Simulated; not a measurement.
# HgTm, r2SCAN: a self-consistent calculation at fixed positions

Program: an electronic-structure code (development build), plane waves with its own PAW datasets. The cell is a known structure type with other elements put in, then strained and with its atoms displaced. It was generated, and needn't be a real material.

## Input

Lengths are in Å, energies in eV and positions fractional. Keys for the starting density, mixing and convergence are left out.

```yaml
crystal:
  lattice:
    - [-0.000228, 2.895089, 2.894856]
    - [2.894627, -0.000441, 2.895069]
    - [2.894243, 2.894918, -5.7e-05]
  atoms:
    - { symbol: Hg, position: [0.980228, 0.995828, 0.018306] }
    - { symbol: Tm, position: [0.482491, 0.507121, 0.466021] }
kpoints:
  mp_grid: { grid: [5, 5, 5], shift: [0.0, 0.0, 0.0] }
magnetization:
  spin_polarized: false
scf:
  occupations: { method: fermi_dirac }
  lower_state_search: standard
hamiltonian:
  pseudopotentials: { kind: paw }
  xc: r2scan
basis:
  ecutwfc: 500
```

## Result

- Free energy: -26750.2170 eV per cell, -13375.1085 eV per atom (its zero depends on the PAW datasets)
- Energy extrapolated to zero smearing: -26750.0513 eV per cell
- Valence electrons: 43
- k-points at the start of the run: 63
- Spin: not polarised

Electrons near each atom are the smooth valence density's integral over a sphere (radii in Å: Hg 1.40, Tm 1.40). The spheres may overlap, only waves up to 11 Å⁻¹ are summed, and the values aren't ionic charges.

| Atom | Electrons |
|---|---|
| Hg 1 | 18.84 |
| Tm 2 | 20.94 |

Long-wave Fourier components of the smooth valence density, as the integral over the cell of the density times exp(-iG·r), in electrons:

| h k l | d, Å | Re | Im |
|---|---|---|---|
| 0 1 0 | 3.343 | -3.13 | 1.11 |
| 1 0 0 | 3.343 | -3.14 | -0.15 |
| 0 0 1 | 3.343 | -2.85 | -5.13 |
| 1 1 1 | 3.342 | -2.50 | -4.14 |
| 1 0 1 | 2.895 | 26.7 | 5.00 |
| 1 1 0 | 2.895 | 27.4 | 2.82 |
| 0 1 1 | 2.894 | 27.2 | 1.51 |
| 0 1 -1 | 2.047 | 19.5 | -1.93 |
| 1 -1 0 | 2.047 | 19.8 | 2.63 |
| 2 1 1 | 2.047 | 19.0 | 5.82 |
| 1 2 1 | 2.047 | 19.6 | 3.27 |
| 1 0 -1 | 2.047 | 19.7 | 0.66 |
| 1 1 2 | 2.047 | 18.5 | 5.02 |
| 1 -1 1 | 1.746 | -3.39 | -3.72 |

This state isn't known to be the ground state. Spin polarisation was switched off, and a magnetic state may lie much lower.
